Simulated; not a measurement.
# VF6Cs2Tl, r2SCAN +U: a self-consistent calculation at fixed positions

Program: an electronic-structure code (development build), plane waves with its own PAW datasets. The cell is a slab in vacuum. It was generated, and needn't be a real material.

## Input

Lengths are in Å, energies in eV and positions fractional. Keys for the starting density, mixing and convergence are left out.

```yaml
crystal:
  lattice:
    - [6.43895, 0.0, 0.0]
    - [3.237886, -5.437166, 0.0]
    - [0.0, 0.0, 21.16582679]
  atoms:
    - { symbol: V, position: [0.344929, 0.247353, 0.59840926] }
    - { symbol: F, position: [0.252489, 0.805632, 0.40780855] }
    - { symbol: F, position: [0.848312, 0.232827, 0.40197874] }
    - { symbol: F, position: [0.033986, 0.403035, 0.54764341] }
    - { symbol: F, position: [0.452624, 0.009422, 0.5483149] }
    - { symbol: F, position: [0.476842, 0.413038, 0.54758702] }
    - { symbol: F, position: [0.831568, 0.81908, 0.40159074] }
    - { symbol: Cs, position: [0.31492, 0.296477, 0.41986293] }
    - { symbol: Cs, position: [0.988839, 0.936041, 0.54039469] }
    - { symbol: Tl, position: [0.634156, 0.631956, 0.47067239] }
kpoints:
  mp_grid: { grid: [3, 4, 1], shift: [0.0, 0.5, 0.0] }
magnetization:
  spin_polarized: true
scf:
  occupations: { method: methfessel_paxton, width: 0.0123 }
hamiltonian:
  pseudopotentials: { kind: paw }
  xc: r2scan
  hubbard:
    projectors: all-electron-ortho-atomic
    sites: [{ species: V, l: d, u_eff: 3.04 }]
efield:
  axis: 3
  dipole_correction: true
basis:
  ecutwfc: 500
```

## Result

- Free energy: -30607.3973 eV per cell, -3060.7397 eV per atom (its zero depends on the PAW datasets)
- Energy extrapolated to zero smearing: -30607.3973 eV per cell
- Valence electrons: 86
- k-points at the start of the run: 6
- Spin: collinear
- Total spin moment of the cell: about 4.0 μB

Electrons near each atom are the smooth valence density's integral over a sphere (radii in Å: V 1.40, F 0.96, Cs 1.40, Tl 1.40). The spheres may overlap, only waves up to 11 Å⁻¹ are summed, and the values aren't ionic charges. The spin moments are the program's own, from other spheres that don't overlap.

| Atom | Electrons | Spin moment, μB |
|---|---|---|
| V 1 | 12.87 | 1.74 |
| F 2 | 6.58 | 0.21 |
| F 3 | 6.55 | 0.28 |
| F 4 | 6.71 | 0.00 |
| F 5 | 6.85 | 0.02 |
| F 6 | 6.73 | 0.01 |
| F 7 | 6.57 | 0.26 |
| Cs 8 | 6.68 | 0.00 |
| Cs 9 | 6.67 | 0.00 |
| Tl 10 | 11.07 | 0.09 |

Eigenvalues of the Hubbard occupation matrices (spin up; spin down):

- V 1 3d: 0.11 0.16 0.87 0.98 1.00; 0.03 0.05 0.06 0.08 0.13

Long-wave Fourier components of the smooth valence density, as its integral over the cell times exp(-iG·r), in electrons:

| h k l | d, Å | Re | Im |
|---|---|---|---|
| 0 0 1 | 21.166 | -76.4 | -2.92 |
| 0 0 2 | 10.583 | 51.3 | 3.62 |
| 0 0 3 | 7.055 | -19.7 | -0.85 |
| 1 1 0 | 5.549 | -8.67 | 2.29 |
| 1 0 0 | 5.532 | -8.63 | -6.19 |
| 0 1 0 | 5.437 | -1.70 | -8.70 |
| 1 1 1 | 5.367 | 3.39 | -8.99 |
| 1 1 -1 | 5.367 | 11.7 | 7.50 |
| 1 0 1 | 5.353 | 16.2 | -0.89 |
| 1 0 -1 | 5.353 | 0.30 | 10.3 |
| 0 0 4 | 5.292 | -8.00 | -4.98 |
| 0 1 1 | 5.266 | 12.1 | 5.62 |
| 0 1 -1 | 5.266 | -7.25 | 7.79 |
| 1 1 2 | 4.914 | 2.59 | 10.3 |

This state isn't known to be the ground state.
